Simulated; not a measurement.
# P8Na8C, a composed functional: a self-consistent calculation at fixed positions

Program: an electronic-structure code (development build), plane waves with its own PAW datasets. The cell is a crystal's, with a point defect. It was generated, and needn't be a real material.

## Input

Lengths are in Å, energies in eV and positions fractional. Keys for the starting density, mixing and convergence are left out.

```yaml
crystal:
  lattice:
    - [6.073166, -0.097591, -0.252545]
    - [-0.091206, 5.774845, 0.140914]
    - [-0.424199, 0.253261, 10.075777]
  atoms:
    - { symbol: P, position: [0.421077, 0.424885, 0.136242] }
    - { symbol: P, position: [0.063965, 0.5996, 0.630719] }
    - { symbol: P, position: [0.9261, 0.110066, 0.848883] }
    - { symbol: P, position: [0.546195, 0.904848, 0.3716] }
    - { symbol: P, position: [0.278795, 0.151937, 0.263956] }
    - { symbol: P, position: [0.189958, 0.857767, 0.769573] }
    - { symbol: P, position: [0.810558, 0.375398, 0.697621] }
    - { symbol: P, position: [0.70992, 0.711019, 0.21541] }
    - { symbol: Na, position: [0.39281, 0.915366, 0.016422] }
    - { symbol: Na, position: [0.077649, 0.106409, 0.527451] }
    - { symbol: Na, position: [0.892043, 0.56216, 0.964544] }
    - { symbol: Na, position: [0.594497, 0.420788, 0.469173] }
    - { symbol: Na, position: [0.132725, 0.607534, 0.338689] }
    - { symbol: Na, position: [0.368062, 0.392956, 0.827582] }
    - { symbol: Na, position: [0.657516, 0.860563, 0.672865] }
    - { symbol: Na, position: [0.850154, 0.140736, 0.1822] }
    - { symbol: C, position: [0.627589, 0.295707, 0.022939] }
kpoints:
  mp_grid: { grid: [3, 3, 2], shift: [0.0, 0.5, 0.5] }
magnetization:
  spin_polarized: false
scf:
  occupations: { method: fermi_dirac }
  lower_state_search: "off"
hamiltonian:
  pseudopotentials: { kind: paw }
  xc: { exchange: rpbe, correlation: lda }
total_charge: 1
basis:
  ecutwfc: 420
```

## Result

- Free energy: -18464.9058 eV per cell, -1086.1709 eV per atom (its zero depends on the PAW datasets)
- Energy extrapolated to zero smearing: -18464.7752 eV per cell
- Valence electrons: 115
- k-points at the start of the run: 9
- Spin: not polarised

Electrons near each atom are the smooth valence density's integral over a sphere (radii in Å: P 1.39, Na 1.40, C 1.06). The spheres may overlap, only waves up to 11 Å⁻¹ are summed, and the values aren't ionic charges.

| Atom | Electrons |
|---|---|
| P 1 | 4.71 |
| P 2 | 4.83 |
| P 3 | 4.51 |
| P 4 | 4.48 |
| P 5 | 4.63 |
| P 6 | 4.63 |
| P 7 | 4.85 |
| P 8 | 4.48 |
| Na 9 | 8.30 |
| Na 10 | 8.24 |
| Na 11 | 8.34 |
| Na 12 | 8.30 |
| Na 13 | 8.27 |
| Na 14 | 8.29 |
| Na 15 | 8.27 |
| Na 16 | 8.47 |
| C 17 | 3.50 |

Long-wave Fourier components of the smooth valence density, as its integral over the cell times exp(-iG·r), in electrons:

| h k l | d, Å | Re | Im |
|---|---|---|---|
| 0 0 1 | 10.041 | 1.95 | 0.58 |
| 1 0 0 | 6.055 | -0.62 | 4.20 |
| 0 1 0 | 5.768 | -3.88 | -3.97 |
| 1 0 -1 | 5.385 | -4.48 | -0.53 |
| 0 1 1 | 5.107 | -2.50 | -2.42 |
| 0 0 2 | 5.021 | 0.21 | 0.00 |
| 1 0 1 | 5.006 | -5.05 | 2.66 |
| 0 1 -1 | 4.902 | 2.08 | -0.05 |
| 1 -1 0 | 4.238 | -1.39 | -0.34 |
| 1 1 0 | 4.118 | 2.31 | -1.92 |
| 1 -1 -1 | 4.040 | -11.6 | -10.6 |
| 1 0 -2 | 4.032 | -16.7 | 1.65 |
| 0 1 2 | 3.879 | -3.79 | -17.6 |
| 1 1 -1 | 3.840 | -5.87 | 3.95 |

This state isn't known to be the ground state.
